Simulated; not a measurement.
# LiAlO2, Hartree-Fock: a self-consistent calculation at fixed positions

Program: an electronic-structure code (development build), plane waves with its own PAW datasets. The cell is strained, with displaced atoms. It was generated, and needn't be a real material.

## Input

Lengths are in Å, energies in eV and positions fractional. Keys for the starting density, mixing and convergence are left out.

```yaml
crystal:
  lattice:
    - [1.402599, 2.425657, 0.008588]
    - [-1.408193, 2.428886, -0.001072]
    - [0.018211, -1.610835, 4.735201]
  atoms:
    - { symbol: Li, position: [0.023809, 0.064462, 0.053648] }
    - { symbol: Al, position: [0.483263, 0.519746, 0.479906] }
    - { symbol: O, position: [0.282488, 0.24995, 0.724453] }
    - { symbol: O, position: [0.757532, 0.722864, 0.268783] }
kpoints:
  mp_grid: { grid: [5, 5, 2], shift: [0, 0, 0] }
magnetization:
  spin_polarized: false
scf:
  occupations: { method: methfessel_paxton, width: 0.0958 }
hamiltonian:
  pseudopotentials: { kind: paw }
  xc: hf
basis:
  ecutwfc: 420
```

## Result

The hybrid ran on the mesh above. Its free energy and density were then corrected to a 7×7×4 mesh, by adding the change that a PBE run showed between the two meshes.

- Free energy: -1854.3905 eV per cell, -463.5976 eV per atom (its zero depends on the PAW datasets)
- Valence electrons: 18
- k-points at the start of the run: 26
- Spin: not polarised

Electrons near each atom are the smooth valence density's integral over a sphere (radii in Å: Li 1.40, Al 1.40, O 0.95). The spheres may overlap, only waves up to 11 Å⁻¹ are summed, and the values aren't ionic charges.

| Atom | Electrons |
|---|---|
| Li 1 | 4.08 |
| Al 2 | 3.72 |
| O 3 | 5.90 |
| O 4 | 6.03 |

Long-wave Fourier components of the smooth valence density, as the integral over the cell of the density times exp(-iG·r), in electrons:

| h k l | d, Å | Re | Im |
|---|---|---|---|
| 0 0 1 | 4.738 | -0.69 | -0.85 |
| 1 0 0 | 2.398 | 0.97 | -0.15 |
| 0 1 0 | 2.398 | 0.79 | -0.66 |
| 1 1 -1 | 2.391 | 3.91 | -0.53 |
| 0 0 2 | 2.369 | -5.97 | -1.35 |
| 0 1 -1 | 2.307 | -5.59 | -0.62 |
| 1 1 0 | 2.299 | -5.93 | -0.61 |
| 1 0 -1 | 2.294 | -5.52 | 1.40 |
| 1 0 1 | 2.013 | 7.51 | -1.36 |
| 0 1 1 | 2.004 | 7.23 | -0.34 |
| 1 1 -2 | 2.001 | 6.99 | -0.23 |
| 0 1 -2 | 1.853 | 3.52 | 0.40 |
| 1 1 1 | 1.849 | 0.90 | -1.06 |
| 1 0 -2 | 1.840 | 3.27 | 0.31 |

This state isn't known to be the ground state.
